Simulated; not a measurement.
# SnScPd2, a composed functional: a self-consistent calculation at fixed positions

Program: an electronic-structure code (development build), plane waves with its own PAW datasets. The cell matches entry 1522424 of the Crystallography Open Database, at 0.999 times its volume per atom.

## Input

Lengths are in Å, energies in eV and positions fractional. Keys for the starting density, mixing and convergence are left out.

```yaml
crystal:
  lattice:
    - [0.0, 3.250088, 3.250088]
    - [3.250088, 0.0, 3.250088]
    - [3.250088, 3.250088, 0.0]
  atoms:
    - { symbol: Sn, position: [0.5, 0.5, 0.5] }
    - { symbol: Sc, position: [0.0, 0.0, 0.0] }
    - { symbol: Pd, position: [0.25, 0.25, 0.25] }
    - { symbol: Pd, position: [0.75, 0.75, 0.75] }
kpoints:
  mp_grid: { grid: [5, 5, 5], shift: [0.0, 0.0, 0.0] }
magnetization:
  spin_polarized: false
scf:
  occupations: { method: fermi_dirac }
  lower_state_search: "off"
hamiltonian:
  pseudopotentials: { kind: paw }
  xc: { exchange: pbe, correlation: pbe }
basis:
  ecutwfc: 420
```

## Result

- Free energy: -22109.1483 eV per cell, -5527.2871 eV per atom (its zero depends on the PAW datasets)
- Energy extrapolated to zero smearing: -22109.1103 eV per cell
- Valence electrons: 61
- k-points at the start of the run: 10
- Spin: not polarised

Electrons near each atom are the smooth valence density's integral over a sphere (radii in Å: Sn 1.40, Sc 1.40, Pd 1.40). The spheres may overlap, only waves up to 11 Å⁻¹ are summed, and the values aren't ionic charges.

| Atom | Electrons |
|---|---|
| Sn 1 | 12.38 |
| Sc 2 | 9.64 |
| Pd 3 | 17.41 |
| Pd 4 | 17.41 |

Long-wave Fourier components of the smooth valence density, as its integral over the cell times exp(-iG·r), in electrons:

| h k l | d, Å | Re | Im |
|---|---|---|---|
| 0 0 1 | 3.753 | -2.19 | 0.00 |
| 0 1 0 | 3.753 | -2.19 | 0.00 |
| 1 0 0 | 3.753 | -2.19 | 0.00 |
| 1 1 1 | 3.753 | -2.19 | 0.00 |
| 0 1 1 | 3.250 | -9.35 | 0.00 |
| 1 0 1 | 3.250 | -9.35 | 0.00 |
| 1 1 0 | 3.250 | -9.35 | 0.00 |
| 0 1 -1 | 2.298 | 28.9 | 0.00 |
| 1 0 -1 | 2.298 | 28.9 | 0.00 |
| 1 1 2 | 2.298 | 28.9 | 0.00 |
| 1 2 1 | 2.298 | 28.9 | 0.00 |
| 1 -1 0 | 2.298 | 28.9 | 0.00 |
| 2 1 1 | 2.298 | 28.9 | 0.00 |
| 0 1 2 | 1.960 | -1.12 | 0.00 |

This state isn't known to be the ground state.
